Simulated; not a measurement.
# In2Na2S4Se, a composed functional: a self-consistent calculation at fixed positions

Program: an electronic-structure code (development build), plane waves with its own PAW datasets. The cell is a crystal's, with a point defect. It was generated, and needn't be a real material.

## Input

Lengths are in Å, energies in eV and positions fractional. Keys for the starting density, mixing and convergence are left out.

```yaml
crystal:
  lattice:
    - [6.106485, 3.561432, 0.044849]
    - [-1.987959, 3.479098, -0.003952]
    - [2.078034, 1.203749, 7.076061]
  atoms:
    - { symbol: In, position: [0.013743, 0.006076, 0.000401] }
    - { symbol: In, position: [0.47768, 0.487057, 0.020361] }
    - { symbol: Na, position: [0.010583, 0.50195, 0.523651] }
    - { symbol: Na, position: [0.516417, 0.005402, 0.508386] }
    - { symbol: S, position: [0.230051, 0.492858, 0.799458] }
    - { symbol: S, position: [0.705808, 0.951525, 0.806351] }
    - { symbol: S, position: [0.283193, 0.942614, 0.217646] }
    - { symbol: S, position: [0.80213, 0.47302, 0.219294] }
    - { symbol: Se, position: [0.655435, 0.023664, 0.139855] }
kpoints:
  mp_grid: { grid: [3, 5, 3], shift: [0.5, 0.0, 0.5] }
magnetization:
  spin_polarized: false
scf:
  occupations: { method: fermi_dirac, width: 0.0133 }
  lower_state_search: "off"
hamiltonian:
  pseudopotentials: { kind: paw }
  xc: { exchange: r2scan, correlation: pbe }
basis:
  ecutwfc: 500
```

## Result

- Free energy: -23303.5108 eV per cell, -2589.2790 eV per atom (its zero depends on the PAW datasets)
- Energy extrapolated to zero smearing: -23303.5107 eV per cell
- Valence electrons: 84
- k-points at the start of the run: 23
- Spin: not polarised

Electrons near each atom are the smooth valence density's integral over a sphere (radii in Å: In 1.40, Na 1.40, S 1.32, Se 1.40). The spheres may overlap, only waves up to 11 Å⁻¹ are summed, and the values aren't ionic charges.

| Atom | Electrons |
|---|---|
| In 1 | 11.44 |
| In 2 | 11.48 |
| Na 3 | 8.16 |
| Na 4 | 8.26 |
| S 5 | 5.31 |
| S 6 | 5.39 |
| S 7 | 5.42 |
| S 8 | 5.51 |
| Se 9 | 15.56 |

Long-wave Fourier components of the smooth valence density, as its integral over the cell times exp(-iG·r), in electrons:

| h k l | d, Å | Re | Im |
|---|---|---|---|
| 0 0 1 | 7.061 | 21.3 | -11.5 |
| 1 0 0 | 6.679 | -8.23 | 9.56 |
| 1 0 1 | 5.914 | 3.88 | 11.8 |
| 1 0 -1 | 4.212 | -12.6 | -1.92 |
| 0 1 0 | 4.007 | 12.1 | -1.39 |
| 1 0 2 | 3.654 | 10.5 | 3.84 |
| 0 0 2 | 3.530 | 16.6 | -15.1 |
| 2 0 1 | 3.493 | -5.46 | -0.40 |
| 0 1 -1 | 3.488 | 9.26 | 7.03 |
| 0 1 1 | 3.482 | 5.91 | -10.3 |
| 1 1 0 | 3.450 | -4.94 | 12.5 |
| 1 -1 0 | 3.422 | -8.78 | 10.4 |
| 2 0 0 | 3.340 | 14.1 | -11.5 |
| 1 1 1 | 3.327 | 22.4 | 5.84 |

This state isn't known to be the ground state.
